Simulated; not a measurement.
# Ta, PBE: a self-consistent calculation at fixed positions

Program: an electronic-structure code (development build), plane waves with its own PAW datasets. The cell matches entry 1541266 of the Crystallography Open Database, at 1.014 times its volume per atom.

## Input

Lengths are in Å, energies in eV and positions fractional. Keys for the starting density, mixing and convergence are left out.

```yaml
crystal:
  lattice:
    - [-1.658728, 1.658728, 1.658728]
    - [1.658728, -1.658728, 1.658728]
    - [1.658728, 1.658728, -1.658728]
  atoms:
    - { symbol: Ta, position: [0.0, 0.0, 0.0] }
kpoints:
  mp_grid: { grid: [8, 8, 8], shift: [0.5, 0.5, 0.5] }
magnetization:
  spin_polarized: false
scf:
  occupations: { method: fermi_dirac }
  lower_state_search: "off"
hamiltonian:
  pseudopotentials: { kind: paw }
  xc: pbe
basis:
  ecutwfc: 420
```

## Result

- Free energy: -9932.2552 eV per cell, -9932.2552 eV per atom (its zero depends on the PAW datasets)
- Energy extrapolated to zero smearing: -9932.2292 eV per cell
- Valence electrons: 13
- k-points at the start of the run: 26
- Spin: not polarised

Electrons near each atom are the smooth valence density's integral over a sphere (radii in Å: Ta 1.40). The spheres may overlap, only waves up to 11 Å⁻¹ are summed, and the values aren't ionic charges.

| Atom | Electrons |
|---|---|
| Ta 1 | 11.33 |

Long-wave Fourier components of the smooth valence density, as its integral over the cell times exp(-iG·r), in electrons:

| h k l | d, Å | Re | Im |
|---|---|---|---|
| 0 0 1 | 2.346 | 4.60 | 0.00 |
| 0 1 0 | 2.346 | 4.60 | 0.00 |
| 0 1 -1 | 2.346 | 4.60 | 0.00 |
| 1 0 0 | 2.346 | 4.60 | 0.00 |
| 1 0 -1 | 2.346 | 4.60 | 0.00 |
| 1 -1 0 | 2.346 | 4.60 | 0.00 |
| 1 1 -1 | 1.659 | 2.19 | 0.00 |
| 1 -1 1 | 1.659 | 2.19 | 0.00 |
| 1 -1 -1 | 1.659 | 2.19 | 0.00 |
| 2 -1 -1 | 1.354 | 1.03 | 0.00 |
| 0 1 1 | 1.354 | 1.03 | 0.00 |
| 0 1 -2 | 1.354 | 1.03 | 0.00 |
| 0 2 -1 | 1.354 | 1.03 | 0.00 |
| 1 0 1 | 1.354 | 1.03 | 0.00 |

This state isn't known to be the ground state.
